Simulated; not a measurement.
# Sb2Bi6, PBE: a self-consistent calculation at fixed positions

Program: an electronic-structure code (development build), plane waves with its own PAW datasets. The cell is a known structure type with other elements put in, at an estimated volume. It was generated, and needn't be a real material.

## Input

Lengths are in Å, energies in eV and positions fractional. Keys for the starting density, mixing and convergence are left out.

```yaml
crystal:
  lattice:
    - [3.509488, 6.078611, 0.0]
    - [-3.509488, 6.078611, 0.0]
    - [0.0, -4.052407, 6.537284]
  atoms:
    - { symbol: Sb, position: [0.182, 0.182, 0.546] }
    - { symbol: Sb, position: [0.818, 0.818, 0.454] }
    - { symbol: Bi, position: [0.422, 0.0785, 0.2415] }
    - { symbol: Bi, position: [0.741, 0.422, 0.2415] }
    - { symbol: Bi, position: [0.0785, 0.741, 0.2415] }
    - { symbol: Bi, position: [0.578, 0.9215, 0.7585] }
    - { symbol: Bi, position: [0.259, 0.578, 0.7585] }
    - { symbol: Bi, position: [0.9215, 0.259, 0.7585] }
kpoints:
  mp_grid: { grid: [3, 3, 3], shift: [0.0, 0.0, 0.0] }
magnetization:
  spin_polarized: false
scf:
  occupations: { method: fermi_dirac }
  lower_state_search: "off"
hamiltonian:
  pseudopotentials: { kind: paw }
  xc: pbe
basis:
  ecutwfc: 420
```

## Result

- Free energy: -87343.0259 eV per cell, -10917.8782 eV per atom (its zero depends on the PAW datasets)
- Energy extrapolated to zero smearing: -87342.8995 eV per cell
- Valence electrons: 120
- k-points at the start of the run: 6
- Spin: not polarised

Electrons near each atom are the smooth valence density's integral over a sphere (radii in Å: Sb 1.40, Bi 1.40). The spheres may overlap, only waves up to 11 Å⁻¹ are summed, and the values aren't ionic charges.

| Atom | Electrons |
|---|---|
| Sb 1 | 13.37 |
| Sb 2 | 13.37 |
| Bi 3 | 12.79 |
| Bi 4 | 12.79 |
| Bi 5 | 12.79 |
| Bi 6 | 12.79 |
| Bi 7 | 12.79 |
| Bi 8 | 12.79 |

Long-wave Fourier components of the smooth valence density, as its integral over the cell times exp(-iG·r), in electrons:

| h k l | d, Å | Re | Im |
|---|---|---|---|
| 0 0 1 | 6.537 | -21.0 | 0.00 |
| 1 0 0 | 5.806 | 9.04 | 0.00 |
| 1 1 -1 | 5.806 | 9.04 | 0.00 |
| 0 1 0 | 5.806 | 9.04 | 0.00 |
| 0 1 -1 | 5.167 | -17.3 | 0.00 |
| 1 0 -1 | 5.167 | -17.3 | 0.00 |
| 1 1 0 | 5.167 | -17.3 | 0.00 |
| 0 1 1 | 3.816 | -1.86 | 0.00 |
| 1 0 1 | 3.816 | -1.86 | 0.00 |
| 1 1 -2 | 3.816 | -1.86 | 0.00 |
| 1 -1 0 | 3.510 | -7.35 | 0.00 |
| 1 2 -1 | 3.510 | -7.35 | 0.00 |
| 2 1 -1 | 3.510 | -7.35 | 0.00 |
| 1 0 -2 | 3.296 | 17.0 | 0.00 |

This state isn't known to be the ground state.
